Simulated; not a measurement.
# RuYb, PBE: a self-consistent calculation at fixed positions

Program: an electronic-structure code (development build), plane waves with its own PAW datasets. The cell is a known structure type with other elements put in, then strained and with its atoms displaced. It was generated, and needn't be a real material.

## Input

Lengths are in Å, energies in eV and positions fractional. Keys for the starting density, mixing and convergence are left out.

```yaml
crystal:
  lattice:
    - [3.221164, 0.06151, 0.055088]
    - [0.06151, 3.33525, -0.019584]
    - [0.055088, -0.019584, 3.256241]
  atoms:
    - { symbol: Ru, position: [0.510455, 0.480308, 0.509313] }
    - { symbol: Yb, position: [0.037298, 0.005514, 0.023826] }
kpoints:
  mp_grid: { grid: [6, 5, 6], shift: [0.5, 0.5, 0.0] }
magnetization:
  spin_polarized: false
scf:
  occupations: { method: fermi_dirac, width: 0.0905 }
  lower_state_search: "off"
hamiltonian:
  pseudopotentials: { kind: paw }
  xc: pbe
basis:
  ecutwfc: 420
```

## Result

- Free energy: -19673.4669 eV per cell, -9836.7335 eV per atom (its zero depends on the PAW datasets)
- Energy extrapolated to zero smearing: -19673.4006 eV per cell
- Valence electrons: 40
- k-points at the start of the run: 90
- Spin: not polarised

Electrons near each atom are the smooth valence density's integral over a sphere (radii in Å: Ru 1.40, Yb 1.40). The spheres may overlap, only waves up to 11 Å⁻¹ are summed, and the values aren't ionic charges.

| Atom | Electrons |
|---|---|
| Ru 1 | 15.23 |
| Yb 2 | 22.43 |

Long-wave Fourier components of the smooth valence density, as its integral over the cell times exp(-iG·r), in electrons:

| h k l | d, Å | Re | Im |
|---|---|---|---|
| 0 1 0 | 3.333 | 6.89 | -1.92 |
| 0 0 1 | 3.255 | 6.64 | -1.97 |
| 1 0 0 | 3.218 | 6.33 | -3.30 |
| 1 1 0 | 2.360 | 20.7 | -3.23 |
| 0 1 -1 | 2.344 | 20.9 | 2.91 |
| 1 0 1 | 2.329 | 19.9 | -6.01 |
| 0 1 1 | 2.314 | 20.5 | -2.01 |
| 1 -1 0 | 2.273 | 20.0 | -3.98 |
| 1 0 -1 | 2.250 | 20.1 | -1.17 |
| 1 1 1 | 1.925 | 4.96 | -4.60 |
| 1 1 -1 | 1.896 | 5.84 | -1.93 |
| 1 -1 1 | 1.893 | 5.37 | -2.52 |
| 1 -1 -1 | 1.835 | 5.81 | 0.10 |
| 0 2 0 | 1.667 | 13.2 | 0.34 |

This state isn't known to be the ground state.
